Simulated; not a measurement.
# Pt2ScGaSi, r2SCAN: a self-consistent calculation at fixed positions

Program: an electronic-structure code (development build), plane waves with its own PAW datasets. The cell is a crystal's, with a point defect. It was generated, and needn't be a real material.

## Input

Lengths are in Å, energies in eV and positions fractional. Keys for the starting density, mixing and convergence are left out.

```yaml
crystal:
  lattice:
    - [-0.009108, 4.111212, 0.002625]
    - [4.094905, -0.009108, -0.012716]
    - [2.057921, 2.047951, -4.849548]
  atoms:
    - { symbol: Pt, position: [0.752792, 0.234827, 0.518474] }
    - { symbol: Pt, position: [0.255278, 0.704338, 0.486051] }
    - { symbol: Sc, position: [0.996291, 0.013516, 0.011013] }
    - { symbol: Ga, position: [0.379605, 0.388339, 0.250432] }
    - { symbol: Si, position: [0.644772, 0.66365, 0.747151] }
kpoints:
  mp_grid: { grid: [5, 5, 4], shift: [0.0, 0.0, 0.5] }
magnetization:
  spin_polarized: false
scf:
  occupations: { method: methfessel_paxton, width: 0.0893 }
  lower_state_search: "off"
hamiltonian:
  pseudopotentials: { kind: paw }
  xc: r2scan
basis:
  ecutwfc: 500
```

## Result

- Free energy: -31646.5668 eV per cell, -6329.3134 eV per atom (its zero depends on the PAW datasets)
- Energy extrapolated to zero smearing: -31646.5669 eV per cell
- Valence electrons: 64
- k-points at the start of the run: 50
- Spin: not polarised

Electrons near each atom are the smooth valence density's integral over a sphere (radii in Å: Pt 1.40, Sc 1.40, Ga 1.40, Si 1.40). The spheres may overlap, only waves up to 11 Å⁻¹ are summed, and the values aren't ionic charges.

| Atom | Electrons |
|---|---|
| Pt 1 | 17.44 |
| Pt 2 | 17.50 |
| Sc 3 | 9.37 |
| Ga 4 | 13.08 |
| Si 5 | 4.12 |

Long-wave Fourier components of the smooth valence density, as its integral over the cell times exp(-iG·r), in electrons:

| h k l | d, Å | Re | Im |
|---|---|---|---|
| 0 0 1 | 4.844 | -20.8 | -8.81 |
| 1 0 0 | 3.786 | -1.32 | -5.40 |
| 1 0 1 | 3.783 | -3.44 | 6.07 |
| 0 1 1 | 3.780 | 4.29 | 6.59 |
| 0 1 0 | 3.763 | -3.74 | -6.15 |
| 1 -1 0 | 2.908 | -4.67 | 5.87 |
| 1 1 1 | 2.895 | -4.74 | -5.36 |
| 0 1 2 | 2.543 | 6.51 | 2.70 |
| 1 0 -1 | 2.541 | 13.5 | -5.15 |
| 1 0 2 | 2.538 | 15.2 | 4.36 |
| 0 1 -1 | 2.528 | 10.9 | -6.12 |
| 1 -1 -1 | 2.499 | 21.9 | 4.98 |
| 1 1 2 | 2.489 | 21.2 | -6.24 |
| 1 -1 1 | 2.487 | 22.8 | -11.5 |

This state isn't known to be the ground state.
